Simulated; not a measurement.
# La2Ga4, PBE: a self-consistent calculation at fixed positions

Program: an electronic-structure code (development build), plane waves with its own PAW datasets. The cell is a known structure type with other elements put in, then strained and with its atoms displaced. It was generated, and needn't be a real material.

## Input

Lengths are in Å, energies in eV and positions fractional. Keys for the starting density, mixing and convergence are left out.

```yaml
crystal:
  lattice:
    - [-0.000951, 4.131999, -0.006235]
    - [4.134656, -0.000951, -0.000519]
    - [2.06775, 2.076315, -7.166778]
  atoms:
    - { symbol: La, position: [0.993815, 0.010091, 0.995927] }
    - { symbol: La, position: [0.736665, 0.252555, 0.500447] }
    - { symbol: Ga, position: [0.416024, 0.405872, 0.173354] }
    - { symbol: Ga, position: [0.160262, 0.66656, 0.665643] }
    - { symbol: Ga, position: [0.338701, 0.855582, 0.335278] }
    - { symbol: Ga, position: [0.594007, 0.570364, 0.839625] }
kpoints:
  mp_grid: { grid: [5, 5, 3], shift: [0.0, 0.0, 0.5] }
magnetization:
  spin_polarized: false
scf:
  occupations: { method: fermi_dirac }
  lower_state_search: "off"
hamiltonian:
  pseudopotentials: { kind: paw }
  xc: pbe
basis:
  ecutwfc: 420
```

## Result

- Free energy: -27635.3382 eV per cell, -4605.8897 eV per atom (its zero depends on the PAW datasets)
- Energy extrapolated to zero smearing: -27635.2592 eV per cell
- Valence electrons: 74
- k-points at the start of the run: 38
- Spin: not polarised

Electrons near each atom are the smooth valence density's integral over a sphere (radii in Å: La 1.40, Ga 1.40). The spheres may overlap, only waves up to 11 Å⁻¹ are summed, and the values aren't ionic charges.

| Atom | Electrons |
|---|---|
| La 1 | 8.42 |
| La 2 | 8.43 |
| Ga 3 | 12.44 |
| Ga 4 | 12.41 |
| Ga 5 | 12.46 |
| Ga 6 | 12.41 |

Long-wave Fourier components of the smooth valence density, as its integral over the cell times exp(-iG·r), in electrons:

| h k l | d, Å | Re | Im |
|---|---|---|---|
| 0 0 1 | 7.163 | -0.23 | -0.20 |
| 1 0 1 | 3.973 | -11.9 | 14.3 |
| 0 1 1 | 3.973 | -13.2 | -13.6 |
| 0 1 0 | 3.972 | -11.0 | 9.48 |
| 1 0 0 | 3.967 | -12.1 | -10.9 |
| 0 0 2 | 3.582 | -9.23 | 1.12 |
| 1 0 2 | 3.129 | 3.25 | 3.62 |
| 0 1 2 | 3.126 | 4.43 | -2.61 |
| 0 1 -1 | 3.126 | 4.24 | 4.98 |
| 1 0 -1 | 3.120 | 5.27 | -4.66 |
| 1 -1 0 | 2.923 | -0.06 | -3.20 |
| 1 1 1 | 2.922 | 0.17 | 1.05 |
| 1 -1 1 | 2.708 | 23.8 | -0.06 |
| 1 1 2 | 2.708 | 25.8 | -0.82 |

This state isn't known to be the ground state.
